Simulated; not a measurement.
# P2Ir2Ba, HSE06: a self-consistent calculation at fixed positions

Program: an electronic-structure code (development build), plane waves with its own PAW datasets. The cell matches entry 1531850 of the Crystallography Open Database, at 1.021 times its volume per atom.

## Input

Lengths are in Å, energies in eV and positions fractional. Keys for the starting density, mixing and convergence are left out.

```yaml
crystal:
  lattice:
    - [0.0, 3.973482, 0.0]
    - [3.973482, 0.0, 0.0]
    - [1.986741, 1.986741, -6.329779]
  atoms:
    - { symbol: P, position: [0.3523, 0.3523, 0.2954] }
    - { symbol: P, position: [0.6477, 0.6477, 0.7046] }
    - { symbol: Ir, position: [0.75, 0.25, 0.5], spin: 1.0 }
    - { symbol: Ir, position: [0.25, 0.75, 0.5], spin: 1.0 }
    - { symbol: Ba, position: [0.0, 0.0, 0.0] }
kpoints:
  mp_grid: { grid: [3, 3, 2], shift: [0, 0, 0] }
magnetization:
  spin_polarized: true
scf:
  occupations: { method: fermi_dirac, width: 0.016 }
hamiltonian:
  pseudopotentials: { kind: paw }
  xc: hse06
basis:
  ecutwfc: 420
```

## Result

The hybrid ran on the mesh above. Its free energy and density were then corrected to a 5×5×3 mesh, by adding the change that a PBE run showed between the two meshes.

- Free energy: -31345.4550 eV per cell, -6269.0910 eV per atom (its zero depends on the PAW datasets)
- Valence electrons: 54
- k-points at the start of the run: 8
- Spin: collinear
- Total spin moment of the cell: about -0.2 μB

Electrons near each atom are the smooth valence density's integral over a sphere (radii in Å: P 1.39, Ir 1.40, Ba 1.40). The spheres may overlap, only waves up to 11 Å⁻¹ are summed, and the values aren't ionic charges. The spin moments are the program's own, from other spheres that don't overlap.

| Atom | Electrons | Spin moment, μB |
|---|---|---|
| P 1 | 5.08 | -0.02 |
| P 2 | 5.08 | -0.02 |
| Ir 3 | 16.31 | -0.03 |
| Ir 4 | 16.31 | -0.03 |
| Ba 5 | 7.37 | -0.04 |

Long-wave Fourier components of the smooth valence density, as its integral over the cell times exp(-iG·r), in electrons:

| h k l | d, Å | Re | Im |
|---|---|---|---|
| 0 0 1 | 6.330 | -24.6 | 0.00 |
| 0 1 0 | 3.791 | 1.67 | 0.00 |
| 0 1 1 | 3.791 | 1.67 | 0.00 |
| 1 0 0 | 3.791 | 1.67 | 0.00 |
| 1 0 1 | 3.791 | 1.67 | 0.00 |
| 0 0 2 | 3.165 | 21.1 | 0.00 |
| 0 1 2 | 2.893 | 6.06 | 0.00 |
| 0 1 -1 | 2.893 | 6.06 | 0.00 |
| 1 0 2 | 2.893 | 6.06 | 0.00 |
| 1 0 -1 | 2.893 | 6.06 | 0.00 |
| 1 1 1 | 2.810 | -12.6 | 0.00 |
| 1 -1 0 | 2.810 | -12.6 | 0.00 |
| 1 1 0 | 2.568 | 18.6 | 0.00 |
| 1 1 2 | 2.568 | 18.6 | 0.00 |

This state isn't known to be the ground state.
